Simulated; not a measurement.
# LaSi2IrB, r2SCAN0: a self-consistent calculation at fixed positions

Program: an electronic-structure code (development build), plane waves with its own PAW datasets. The cell is a crystal's, with a point defect. It was generated, and needn't be a real material.

## Input

Lengths are in Å, energies in eV and positions fractional. Keys for the starting density, mixing and convergence are left out.

```yaml
crystal:
  lattice:
    - [-0.028773, 4.24225, -0.007575]
    - [4.184567, -0.028773, -0.074072]
    - [2.162999, 2.115442, -4.805706]
  atoms:
    - { symbol: La, position: [0.019111, 0.014951, 0.995804] }
    - { symbol: Si, position: [0.761546, 0.257287, 0.484212] }
    - { symbol: Si, position: [0.270313, 0.76082, 0.46966] }
    - { symbol: Ir, position: [0.671861, 0.675151, 0.689329] }
    - { symbol: B, position: [0.429171, 0.428834, 0.173768] }
kpoints:
  mp_grid: { grid: [3, 3, 3], shift: [0, 0, 0] }
magnetization:
  spin_polarized: false
scf:
  occupations: { method: fermi_dirac }
hamiltonian:
  pseudopotentials: { kind: paw }
  xc: r2scan0
basis:
  ecutwfc: 500
```

## Result

The hybrid ran on the mesh above. Its free energy and density were then corrected to a 5×5×4 mesh, by adding the change that an r2SCAN run showed between the two meshes.

- Free energy: -19646.6390 eV per cell, -3929.3278 eV per atom (its zero depends on the PAW datasets)
- Valence electrons: 39
- k-points at the start of the run: 14
- Spin: not polarised

Electrons near each atom are the smooth valence density's integral over a sphere (radii in Å: La 1.40, Si 1.40, Ir 1.40, B 1.15). The spheres may overlap, only waves up to 11 Å⁻¹ are summed, and the values aren't ionic charges.

| Atom | Electrons |
|---|---|
| La 1 | 8.21 |
| Si 2 | 3.76 |
| Si 3 | 3.61 |
| Ir 4 | 16.53 |
| B 5 | 2.44 |

Long-wave Fourier components of the smooth valence density, as its integral over the cell times exp(-iG·r), in electrons:

| h k l | d, Å | Re | Im |
|---|---|---|---|
| 0 0 1 | 4.763 | -1.75 | 10.2 |
| 1 0 1 | 3.881 | -3.78 | -8.88 |
| 0 1 1 | 3.881 | -3.76 | -8.55 |
| 1 0 0 | 3.869 | -1.90 | 9.41 |
| 0 1 0 | 3.780 | -1.52 | 9.55 |
| 1 -1 0 | 2.999 | 13.1 | 0.20 |
| 1 1 1 | 2.958 | 12.6 | -3.22 |
| 0 1 2 | 2.573 | 10.9 | -1.93 |
| 1 -1 -1 | 2.564 | 1.47 | -7.27 |
| 1 0 2 | 2.547 | 10.9 | -1.74 |
| 1 1 2 | 2.545 | 2.85 | 6.92 |
| 1 0 -1 | 2.537 | 11.0 | -0.58 |
| 1 -1 1 | 2.512 | 0.92 | 6.70 |
| 0 1 -1 | 2.487 | 10.5 | -0.57 |

This state isn't known to be the ground state.
